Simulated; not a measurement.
# Cr2O2Br2, a composed functional: a self-consistent calculation at fixed positions

Program: an electronic-structure code (development build), plane waves with its own PAW datasets. The cell matches entry 1534386 of the Crystallography Open Database, at 0.996 times its volume per atom.

## Input

Lengths are in Å, energies in eV and positions fractional. Keys for the starting density, mixing and convergence are left out.

```yaml
crystal:
  lattice:
    - [3.858405, 0.0, 0.0]
    - [0.0, 3.228155, 0.0]
    - [0.0, 0.0, 8.350055]
  atoms:
    - { symbol: Cr, position: [0.25, 0.25, 0.102] }
    - { symbol: Cr, position: [0.75, 0.75, 0.898] }
    - { symbol: O, position: [0.25, 0.75, 0.965] }
    - { symbol: O, position: [0.75, 0.25, 0.035] }
    - { symbol: Br, position: [0.25, 0.75, 0.32] }
    - { symbol: Br, position: [0.75, 0.25, 0.68] }
kpoints:
  mp_grid: { grid: [5, 6, 2], shift: [0.5, 0.0, 0.0] }
magnetization:
  spin_polarized: false
scf:
  occupations: { method: gaussian, width: 0.0161 }
  lower_state_search: "off"
hamiltonian:
  pseudopotentials: { kind: paw }
  xc: { exchange: r2scan, correlation: pbe }
basis:
  ecutwfc: 500
```

## Result

- Free energy: -13487.4343 eV per cell, -2247.9057 eV per atom (its zero depends on the PAW datasets)
- Energy extrapolated to zero smearing: -13487.4332 eV per cell
- Valence electrons: 54
- k-points at the start of the run: 24
- Spin: not polarised

Electrons near each atom are the smooth valence density's integral over a sphere (radii in Å: Cr 1.40, O 0.95, Br 1.40). The spheres may overlap, only waves up to 11 Å⁻¹ are summed, and the values aren't ionic charges.

| Atom | Electrons |
|---|---|
| Cr 1 | 13.85 |
| Cr 2 | 13.85 |
| O 3 | 5.79 |
| O 4 | 5.79 |
| Br 5 | 6.21 |
| Br 6 | 6.21 |

Long-wave Fourier components of the smooth valence density, as its integral over the cell times exp(-iG·r), in electrons:

| h k l | d, Å | Re | Im |
|---|---|---|---|
| 0 0 1 | 8.350 | 26.9 | 0.00 |
| 0 0 2 | 4.175 | 9.91 | 0.00 |
| 1 0 1 | 3.503 | -16.6 | 0.00 |
| 1 0 -1 | 3.503 | 16.6 | 0.00 |
| 0 1 1 | 3.011 | -7.78 | 0.00 |
| 0 1 -1 | 3.011 | 7.78 | 0.00 |
| 1 0 2 | 2.834 | -9.67 | 0.00 |
| 1 0 -2 | 2.834 | 9.67 | 0.00 |
| 0 0 3 | 2.783 | 5.37 | 0.00 |
| 0 1 2 | 2.554 | -22.3 | 0.00 |
| 0 1 -2 | 2.554 | 22.3 | 0.00 |
| 1 1 0 | 2.476 | -4.77 | 0.00 |
| 1 -1 0 | 2.476 | 4.77 | 0.00 |
| 1 1 1 | 2.374 | -6.59 | 0.00 |

This state isn't known to be the ground state.
